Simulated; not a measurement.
# PrAg2In2, PBE: a self-consistent calculation at fixed positions

Program: an electronic-structure code (development build), plane waves with its own PAW datasets. The cell is a known structure type with other elements put in, then strained and with its atoms displaced. It was generated, and needn't be a real material.

## Input

Lengths are in Å, energies in eV and positions fractional. Keys for the starting density, mixing and convergence are left out.

```yaml
crystal:
  lattice:
    - [-0.041332, 4.38835, -0.006411]
    - [4.407502, -0.041332, -0.004906]
    - [2.189271, 2.181593, -5.552171]
  atoms:
    - { symbol: Pr, position: [0.987236, 0.006465, 0.019789] }
    - { symbol: Ag, position: [0.72454, 0.221736, 0.4748] }
    - { symbol: Ag, position: [0.246205, 0.75978, 0.508774] }
    - { symbol: In, position: [0.316189, 0.389879, 0.222299] }
    - { symbol: In, position: [0.620377, 0.628608, 0.759868] }
  symmetry: { detect: false, time_reversal: true }
kpoints:
  mp_grid: { grid: [5, 5, 3], shift: [0.5, 0.5, 0.0] }
magnetization:
  spin_polarized: true
scf:
  occupations: { method: fermi_dirac }
  lower_state_search: "off"
hamiltonian:
  pseudopotentials: { kind: paw }
  xc: pbe
basis:
  ecutwfc: 420
```

## Result

- Free energy: -33311.4765 eV per cell, -6662.2953 eV per atom (its zero depends on the PAW datasets)
- Energy extrapolated to zero smearing: -33311.3502 eV per cell
- Valence electrons: 77
- k-points at the start of the run: 38
- Spin: collinear
- Total spin moment of the cell: about 2.4 μB

Electrons near each atom are the smooth valence density's integral over a sphere (radii in Å: Pr 1.40, Ag 1.40, In 1.40). The spheres may overlap, only waves up to 11 Å⁻¹ are summed, and the values aren't ionic charges. The spin moments are the program's own, from other spheres that don't overlap.

| Atom | Electrons | Spin moment, μB |
|---|---|---|
| Pr 1 | 10.42 | 2.17 |
| Ag 2 | 18.32 | 0.00 |
| Ag 3 | 18.27 | 0.00 |
| In 4 | 11.85 | 0.00 |
| In 5 | 11.81 | 0.00 |

Long-wave Fourier components of the smooth valence density, as its integral over the cell times exp(-iG·r), in electrons:

| h k l | d, Å | Re | Im |
|---|---|---|---|
| 0 0 1 | 5.546 | -20.8 | -2.80 |
| 0 1 1 | 4.099 | -13.4 | -2.04 |
| 0 1 0 | 4.092 | -2.32 | 0.68 |
| 1 0 1 | 4.084 | -2.99 | -3.82 |
| 1 0 0 | 4.076 | -4.82 | -1.73 |
| 1 -1 0 | 3.139 | -5.29 | 3.76 |
| 1 1 1 | 3.080 | -3.72 | -2.49 |
| 0 1 2 | 2.836 | 20.6 | 0.21 |
| 1 0 2 | 2.832 | 3.49 | -0.56 |
| 0 1 -1 | 2.829 | 13.2 | -0.53 |
| 1 0 -1 | 2.823 | 14.6 | 2.53 |
| 0 0 2 | 2.773 | 14.3 | -0.39 |
| 1 -1 1 | 2.732 | 32.3 | 3.32 |
| 1 -1 -1 | 2.731 | 26.6 | 0.50 |

This state isn't known to be the ground state. An open f shell has many self-consistent states, and a run often ends in a higher one.
